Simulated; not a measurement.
# Ru2Sb4, PBE: a self-consistent calculation at fixed positions

Program: an electronic-structure code (development build), plane waves with its own PAW datasets. The cell is strained, with displaced atoms. It was generated, and needn't be a real material.

## Input

Lengths are in Å, energies in eV and positions fractional. Keys for the starting density, mixing and convergence are left out.

```yaml
crystal:
  lattice:
    - [6.03766, -0.026918, -0.011731]
    - [-0.030188, 6.773668, 0.015143]
    - [-0.006266, 0.007213, 3.225748]
  atoms:
    - { symbol: Ru, position: [0.998925, 0.021478, 0.054411] }
    - { symbol: Ru, position: [0.503916, 0.487787, 0.459501] }
    - { symbol: Sb, position: [0.128277, 0.399908, 0.916365] }
    - { symbol: Sb, position: [0.813029, 0.643768, 0.884053] }
    - { symbol: Sb, position: [0.655112, 0.161933, 0.539906] }
    - { symbol: Sb, position: [0.281831, 0.871874, 0.355465] }
kpoints:
  mp_grid: { grid: [3, 3, 6], shift: [0.0, 0.0, 0.5] }
magnetization:
  spin_polarized: false
scf:
  occupations: { method: fermi_dirac }
  lower_state_search: "off"
hamiltonian:
  pseudopotentials: { kind: paw }
  xc: pbe
basis:
  ecutwfc: 420
```

## Result

- Free energy: -37693.6734 eV per cell, -6282.2789 eV per atom (its zero depends on the PAW datasets)
- Energy extrapolated to zero smearing: -37693.6395 eV per cell
- Valence electrons: 92
- k-points at the start of the run: 27
- Spin: not polarised

Electrons near each atom are the smooth valence density's integral over a sphere (radii in Å: Ru 1.40, Sb 1.40). The spheres may overlap, only waves up to 11 Å⁻¹ are summed, and the values aren't ionic charges.

| Atom | Electrons |
|---|---|
| Ru 1 | 15.38 |
| Ru 2 | 15.25 |
| Sb 3 | 13.24 |
| Sb 4 | 13.30 |
| Sb 5 | 13.24 |
| Sb 6 | 13.39 |

Long-wave Fourier components of the smooth valence density, as its integral over the cell times exp(-iG·r), in electrons:

| h k l | d, Å | Re | Im |
|---|---|---|---|
| 0 1 0 | 6.773 | -2.82 | -2.19 |
| 1 0 0 | 6.037 | 4.05 | 1.06 |
| 1 -1 0 | 4.527 | 8.08 | -4.85 |
| 1 1 0 | 4.487 | 14.1 | -1.01 |
| 0 2 0 | 3.387 | 16.9 | -0.35 |
| 0 0 1 | 3.226 | -0.02 | -0.21 |
| 2 0 0 | 3.019 | 1.35 | -7.80 |
| 1 -2 0 | 2.965 | -25.6 | -7.54 |
| 1 2 0 | 2.943 | 31.7 | -5.27 |
| 0 1 1 | 2.917 | 3.93 | -8.04 |
| 0 1 -1 | 2.907 | -4.37 | 15.0 |
| 1 0 -1 | 2.850 | 41.3 | -5.79 |
| 1 0 1 | 2.841 | 20.5 | 3.10 |
| 2 -1 0 | 2.767 | 15.3 | 10.8 |

This state isn't known to be the ground state.
